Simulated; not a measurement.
# SrO, r2SCAN: a self-consistent calculation at fixed positions

Program: an electronic-structure code (development build), plane waves with its own PAW datasets. The cell matches entry 1011328 of the Crystallography Open Database, at 1.016 times its volume per atom.

## Input

Lengths are in Å, energies in eV and positions fractional. Keys for the starting density, mixing and convergence are left out.

```yaml
crystal:
  lattice:
    - [0.0, 2.565277, 2.565277]
    - [2.565277, 0.0, 2.565277]
    - [2.565277, 2.565277, 0.0]
  atoms:
    - { symbol: Sr, position: [0.0, 0.0, 0.0] }
    - { symbol: O, position: [0.5, 0.5, 0.5] }
kpoints:
  mp_grid: { grid: [6, 6, 6], shift: [0.0, 0.0, 0.0] }
magnetization:
  spin_polarized: false
scf:
  occupations: { method: fermi_dirac, width: 0.0404 }
  lower_state_search: "off"
hamiltonian:
  pseudopotentials: { kind: paw }
  xc: r2scan
basis:
  ecutwfc: 500
```

## Result

- Free energy: -4127.0522 eV per cell, -2063.5261 eV per atom (its zero depends on the PAW datasets)
- Energy extrapolated to zero smearing: -4127.0522 eV per cell
- Valence electrons: 16
- k-points at the start of the run: 16
- Spin: not polarised

Electrons near each atom are the smooth valence density's integral over a sphere (radii in Å: Sr 1.40, O 0.95). The spheres may overlap, only waves up to 11 Å⁻¹ are summed, and the values aren't ionic charges.

| Atom | Electrons |
|---|---|
| Sr 1 | 8.14 |
| O 2 | 5.67 |

Long-wave Fourier components of the smooth valence density, as its integral over the cell times exp(-iG·r), in electrons:

| h k l | d, Å | Re | Im |
|---|---|---|---|
| 1 1 0 | 2.565 | 7.92 | 0.00 |
| 0 1 1 | 2.565 | 7.92 | 0.00 |
| 1 0 1 | 2.565 | 7.92 | 0.00 |
| 1 2 1 | 1.814 | 4.28 | 0.00 |
| 1 -1 0 | 1.814 | 4.28 | 0.00 |
| 2 1 1 | 1.814 | 4.28 | 0.00 |
| 0 1 -1 | 1.814 | 4.28 | 0.00 |
| 1 0 -1 | 1.814 | 4.28 | 0.00 |
| 1 1 2 | 1.814 | 4.28 | 0.00 |
| 0 2 1 | 1.547 | -0.93 | 0.00 |
| 1 1 -1 | 1.547 | -0.93 | 0.00 |
| 1 2 0 | 1.547 | -0.93 | 0.00 |
| 1 2 2 | 1.547 | -0.93 | 0.00 |
| 1 -1 1 | 1.547 | -0.93 | 0.00 |

This state isn't known to be the ground state.
